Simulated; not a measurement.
# CH4, r2SCAN: a self-consistent calculation at fixed positions

Program: an electronic-structure code (development build), plane waves with its own PAW datasets. The system is an isolated atom, molecule or cluster in a periodic box.

## Input

Lengths are in Å, energies in eV and positions fractional. Keys for the starting density, mixing and convergence are left out.

```yaml
crystal:
  lattice:
    - [10.208597, 0.0, 0.0]
    - [0.0, 10.305309, 0.0]
    - [0.0, 0.0, 10.00647]
  atoms:
    - { symbol: C, position: [0.51667044, 0.507207057, 0.492734812] }
    - { symbol: H, position: [0.55812446, 0.417012413, 0.457875115] }
    - { symbol: H, position: [0.420963011, 0.48956016, 0.532421672] }
    - { symbol: H, position: [0.579036989, 0.544619243, 0.570533695] }
    - { symbol: H, position: [0.507769177, 0.582987587, 0.429466305] }
kpoints:
  mp_grid: { grid: [1, 1, 1], shift: [0.0, 0.0, 0.0] }
magnetization:
  spin_polarized: false
scf:
  occupations: { method: gaussian, width: 0.1159 }
  lower_state_search: "off"
hamiltonian:
  pseudopotentials: { kind: paw }
  xc: r2scan
basis:
  ecutwfc: 500
```

## Result

- Free energy: -316.4873 eV per cell, -63.2975 eV per atom (its zero depends on the PAW datasets)
- Energy extrapolated to zero smearing: -316.4873 eV per cell
- Valence electrons: 8
- k-points at the start of the run: 1
- Spin: not polarised

Electrons near each atom are the smooth valence density's integral over a sphere (radii in Å: C 1.06, H 0.66). The spheres may overlap, only waves up to 11 Å⁻¹ are summed, and the values aren't ionic charges.

| Atom | Electrons |
|---|---|
| C 1 | 4.75 |
| H 2 | 0.88 |
| H 3 | 0.90 |
| H 4 | 0.89 |
| H 5 | 0.98 |

Long-wave Fourier components of the smooth valence density, as its integral over the cell times exp(-iG·r), in electrons:

| h k l | d, Å | Re | Im |
|---|---|---|---|
| 0 1 0 | 10.305 | -7.40 | 0.37 |
| 1 0 0 | 10.209 | -7.37 | 0.79 |
| 0 0 1 | 10.007 | -7.42 | -0.23 |
| 1 1 0 | 7.253 | 6.79 | -1.06 |
| 1 -1 0 | 7.253 | 6.85 | -0.34 |
| 0 1 1 | 7.179 | 6.86 | -0.14 |
| 0 1 -1 | 7.179 | 6.88 | -0.47 |
| 1 0 1 | 7.146 | 6.86 | -0.44 |
| 1 0 -1 | 7.146 | 6.82 | -0.98 |
| 1 1 1 | 5.872 | -6.34 | 0.65 |
| 1 1 -1 | 5.872 | -6.30 | 1.21 |
| 1 -1 1 | 5.872 | -6.37 | 0.20 |
| 1 -1 -1 | 5.872 | -6.35 | 0.45 |
| 0 2 0 | 5.153 | 5.87 | -0.64 |

This state isn't known to be the ground state.
